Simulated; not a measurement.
# Ag4P8, PBE: a self-consistent calculation at fixed positions

Program: an electronic-structure code (development build), plane waves with its own PAW datasets. The cell is strained, with displaced atoms. It was generated, and needn't be a real material.

## Input

Lengths are in Å, energies in eV and positions fractional. Keys for the starting density, mixing and convergence are left out.

```yaml
crystal:
  lattice:
    - [6.283631, 0.088649, 0.010291]
    - [0.072136, 5.134696, -0.022111]
    - [3.151898, 0.013006, 7.390219]
  atoms:
    - { symbol: Ag, position: [0.74763, 0.460711, 0.380625] }
    - { symbol: Ag, position: [0.823174, 0.006689, 0.109698] }
    - { symbol: Ag, position: [0.274315, 0.488864, 0.600007] }
    - { symbol: Ag, position: [0.278385, 0.041285, 0.858101] }
    - { symbol: P, position: [0.625742, 0.787359, 0.668086] }
    - { symbol: P, position: [0.929616, 0.288817, 0.822934] }
    - { symbol: P, position: [0.457994, 0.278185, 0.306455] }
    - { symbol: P, position: [0.115065, 0.751943, 0.189555] }
    - { symbol: P, position: [0.828517, 0.093957, 0.585762] }
    - { symbol: P, position: [0.67784, 0.564788, 0.903325] }
    - { symbol: P, position: [0.208095, 0.90894, 0.349257] }
    - { symbol: P, position: [0.323222, 0.417949, 0.085522] }
kpoints:
  mp_grid: { grid: [3, 4, 3], shift: [0.5, 0.5, 0.5] }
magnetization:
  spin_polarized: false
scf:
  occupations: { method: fermi_dirac }
  lower_state_search: "off"
hamiltonian:
  pseudopotentials: { kind: paw }
  xc: pbe
basis:
  ecutwfc: 420
```

## Result

- Free energy: -36404.0218 eV per cell, -3033.6685 eV per atom (its zero depends on the PAW datasets)
- Energy extrapolated to zero smearing: -36404.0102 eV per cell
- Valence electrons: 116
- k-points at the start of the run: 18
- Spin: not polarised

Electrons near each atom are the smooth valence density's integral over a sphere (radii in Å: Ag 1.40, P 1.39). The spheres may overlap, only waves up to 11 Å⁻¹ are summed, and the values aren't ionic charges.

| Atom | Electrons |
|---|---|
| Ag 1 | 18.12 |
| Ag 2 | 18.07 |
| Ag 3 | 18.09 |
| Ag 4 | 18.06 |
| P 5 | 4.87 |
| P 6 | 4.87 |
| P 7 | 4.67 |
| P 8 | 5.40 |
| P 9 | 4.70 |
| P 10 | 4.87 |
| P 11 | 5.01 |
| P 12 | 4.76 |

Long-wave Fourier components of the smooth valence density, as its integral over the cell times exp(-iG·r), in electrons:

| h k l | d, Å | Re | Im |
|---|---|---|---|
| 0 0 1 | 7.385 | -1.61 | -0.60 |
| 1 0 1 | 5.787 | 34.7 | -6.42 |
| 1 0 0 | 5.774 | 1.07 | -0.80 |
| 0 1 0 | 5.133 | -0.96 | -10.2 |
| 0 1 -1 | 4.232 | 34.2 | -2.09 |
| 0 1 1 | 4.198 | 37.3 | 2.53 |
| 1 1 0 | 3.893 | 10.0 | 0.13 |
| 1 1 1 | 3.884 | 5.60 | -15.1 |
| 1 0 2 | 3.881 | -0.75 | -3.15 |
| 1 0 -1 | 3.869 | -21.6 | 6.97 |
| 1 -1 1 | 3.798 | -0.75 | 1.10 |
| 1 -1 0 | 3.782 | 9.05 | -1.44 |
| 0 0 2 | 3.692 | 1.11 | 0.70 |
| 2 0 1 | 3.141 | 5.70 | 4.96 |

This state isn't known to be the ground state.
